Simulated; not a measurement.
# Se4Ag2In2, r2SCAN: a self-consistent calculation at fixed positions

Program: an electronic-structure code (development build), plane waves with its own PAW datasets. The cell matches entry 1509408 of the Crystallography Open Database, at 1.014 times its volume per atom.

## Input

Lengths are in Å, energies in eV and positions fractional. Keys for the starting density, mixing and convergence are left out.

```yaml
crystal:
  lattice:
    - [-3.05999172, 3.05999172, 5.84673401]
    - [3.05999172, -3.05999172, 5.84673401]
    - [3.05999172, 3.05999172, -5.84673401]
  atoms:
    - { symbol: Se, position: [0.375, 0.385, 0.51] }
    - { symbol: Se, position: [0.615, 0.125, 0.99] }
    - { symbol: Se, position: [0.875, 0.865, 0.49] }
    - { symbol: Se, position: [0.135, 0.625, 0.01] }
    - { symbol: Ag, position: [0.0, 0.0, 0.0] }
    - { symbol: Ag, position: [0.75, 0.25, 0.5] }
    - { symbol: In, position: [0.5, 0.5, 0.0] }
    - { symbol: In, position: [0.25, 0.75, 0.5] }
kpoints:
  mp_grid: { grid: [4, 4, 4], shift: [0.0, 0.0, 0.0] }
magnetization:
  spin_polarized: false
scf:
  occupations: { method: gaussian, width: 0.0133 }
  lower_state_search: "off"
hamiltonian:
  pseudopotentials: { kind: paw }
  xc: r2scan
basis:
  ecutwfc: 500
```

## Result

- Free energy: -48348.2831 eV per cell, -6043.5354 eV per atom (its zero depends on the PAW datasets)
- Energy extrapolated to zero smearing: -48348.2831 eV per cell
- Valence electrons: 128
- k-points at the start of the run: 13
- Spin: not polarised

Electrons near each atom are the smooth valence density's integral over a sphere (radii in Å: Se 1.40, Ag 1.40, In 1.40). The spheres may overlap, only waves up to 11 Å⁻¹ are summed, and the values aren't ionic charges.

| Atom | Electrons |
|---|---|
| Se 1 | 15.13 |
| Se 2 | 15.13 |
| Se 3 | 15.13 |
| Se 4 | 15.13 |
| Ag 5 | 18.07 |
| Ag 6 | 18.07 |
| In 7 | 11.51 |
| In 8 | 11.51 |

Long-wave Fourier components of the smooth valence density, as its integral over the cell times exp(-iG·r), in electrons:

| h k l | d, Å | Re | Im |
|---|---|---|---|
| 0 1 0 | 5.422 | 4.75 | -4.75 |
| 0 1 -1 | 5.422 | 4.75 | 4.75 |
| 1 0 0 | 5.422 | 4.75 | 4.75 |
| 1 0 -1 | 5.422 | 4.75 | -4.75 |
| 0 2 -1 | 3.478 | 44.6 | -47.5 |
| 1 1 0 | 3.478 | 44.6 | 47.5 |
| 1 1 -2 | 3.478 | 44.6 | 47.5 |
| 2 0 -1 | 3.478 | 44.6 | -47.5 |
| 1 2 -2 | 3.288 | 6.48 | -6.48 |
| 1 2 -1 | 3.288 | 6.48 | 6.48 |
| 2 1 -2 | 3.288 | 6.48 | 6.48 |
| 2 1 -1 | 3.288 | 6.48 | -6.48 |
| 1 -1 1 | 3.060 | -2.96 | 0.00 |
| 1 -1 -1 | 3.060 | -2.96 | 0.00 |

This state isn't known to be the ground state.
